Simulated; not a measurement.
# Te4V3Tm2Cl2O4H4, PBE: a self-consistent calculation at fixed positions

Program: an electronic-structure code (development build), plane waves with its own PAW datasets. The cell is a stack of two films. It was generated, and needn't be a real material.

## Input

Lengths are in Å, energies in eV and positions fractional. Keys for the starting density, mixing and convergence are left out.

```yaml
crystal:
  lattice:
    - [3.78517, -0.001815, 0.058134]
    - [-0.967126, 6.885382, -0.06966]
    - [0.198283, -0.100212, 12.735399]
  atoms:
    - { symbol: Te, position: [0.165466, 0.520268, 0.365569] }
    - { symbol: Te, position: [0.948543, 0.04208, 0.307823] }
    - { symbol: V, position: [0.947848, 0.062925, 0.089612] }
    - { symbol: Te, position: [0.594418, 0.350257, 0.094902] }
    - { symbol: Te, position: [0.304893, 0.780139, 0.069551] }
    - { symbol: V, position: [0.365754, 0.876558, 0.436857] }
    - { symbol: V, position: [0.753873, 0.685223, 0.235016] }
    - { symbol: Tm, position: [0.253239, 0.334985, 0.558507] }
    - { symbol: Tm, position: [0.760997, 0.992959, 0.754843] }
    - { symbol: Cl, position: [0.747101, 0.648886, 0.533657] }
    - { symbol: Cl, position: [0.2681, 0.667749, 0.778508] }
    - { symbol: O, position: [0.756864, 0.914276, 0.931162] }
    - { symbol: O, position: [0.259404, 0.158026, 0.834917] }
    - { symbol: H, position: [0.754134, 0.764141, 0.940708] }
    - { symbol: H, position: [0.244541, 0.294187, 0.823143] }
    - { symbol: O, position: [0.769884, 0.316061, 0.674431] }
    - { symbol: O, position: [0.244851, 0.019245, 0.636155] }
    - { symbol: H, position: [0.758913, 0.418337, 0.725936] }
    - { symbol: H, position: [0.258115, 0.903397, 0.589574] }
kpoints:
  mp_grid: { grid: [5, 3, 2], shift: [0.0, 0.0, 0.0] }
magnetization:
  spin_polarized: false
scf:
  occupations: { method: fermi_dirac }
  lower_state_search: "off"
hamiltonian:
  pseudopotentials: { kind: paw }
  xc: pbe
basis:
  ecutwfc: 420
```

## Result

- Free energy: -66979.2296 eV per cell, -3525.2226 eV per atom (its zero depends on the PAW datasets)
- Energy extrapolated to zero smearing: -66978.6271 eV per cell
- Valence electrons: 191
- k-points at the start of the run: 16
- Spin: not polarised

Electrons near each atom are the smooth valence density's integral over a sphere (radii in Å: Te 1.40, V 1.40, Tm 1.40, Cl 1.28, O 0.95, H 0.66). The spheres may overlap, only waves up to 11 Å⁻¹ are summed, and the values aren't ionic charges.

| Atom | Electrons |
|---|---|
| Te 1 | 14.26 |
| Te 2 | 14.18 |
| V 3 | 12.01 |
| Te 4 | 14.11 |
| Te 5 | 14.15 |
| V 6 | 11.94 |
| V 7 | 11.96 |
| Tm 8 | 20.89 |
| Tm 9 | 20.79 |
| Cl 10 | 6.29 |
| Cl 11 | 6.23 |
| O 12 | 5.71 |
| O 13 | 5.79 |
| H 14 | 0.88 |
| H 15 | 1.05 |
| O 16 | 5.86 |
| O 17 | 5.79 |
| H 18 | 1.06 |
| H 19 | 1.02 |

Long-wave Fourier components of the smooth valence density, as its integral over the cell times exp(-iG·r), in electrons:

| h k l | d, Å | Re | Im |
|---|---|---|---|
| 0 0 1 | 12.730 | -12.1 | -6.86 |
| 0 1 0 | 6.884 | 23.2 | 0.50 |
| 0 0 2 | 6.365 | -5.56 | -18.3 |
| 0 1 -1 | 6.096 | 0.55 | -7.58 |
| 0 1 1 | 6.016 | 33.5 | 25.1 |
| 0 1 -2 | 4.711 | 1.15 | -13.2 |
| 0 1 2 | 4.637 | -38.6 | 3.50 |
| 0 0 3 | 4.243 | 2.29 | -29.6 |
| 1 0 0 | 3.747 | 7.02 | -5.23 |
| 0 1 -3 | 3.638 | -3.46 | 21.0 |
| 1 0 1 | 3.623 | -7.13 | 17.4 |
| 0 1 3 | 3.587 | 15.5 | -18.2 |
| 1 0 -1 | 3.567 | -2.29 | 34.2 |
| 1 -1 0 | 3.502 | 18.2 | 26.4 |

This state isn't known to be the ground state.
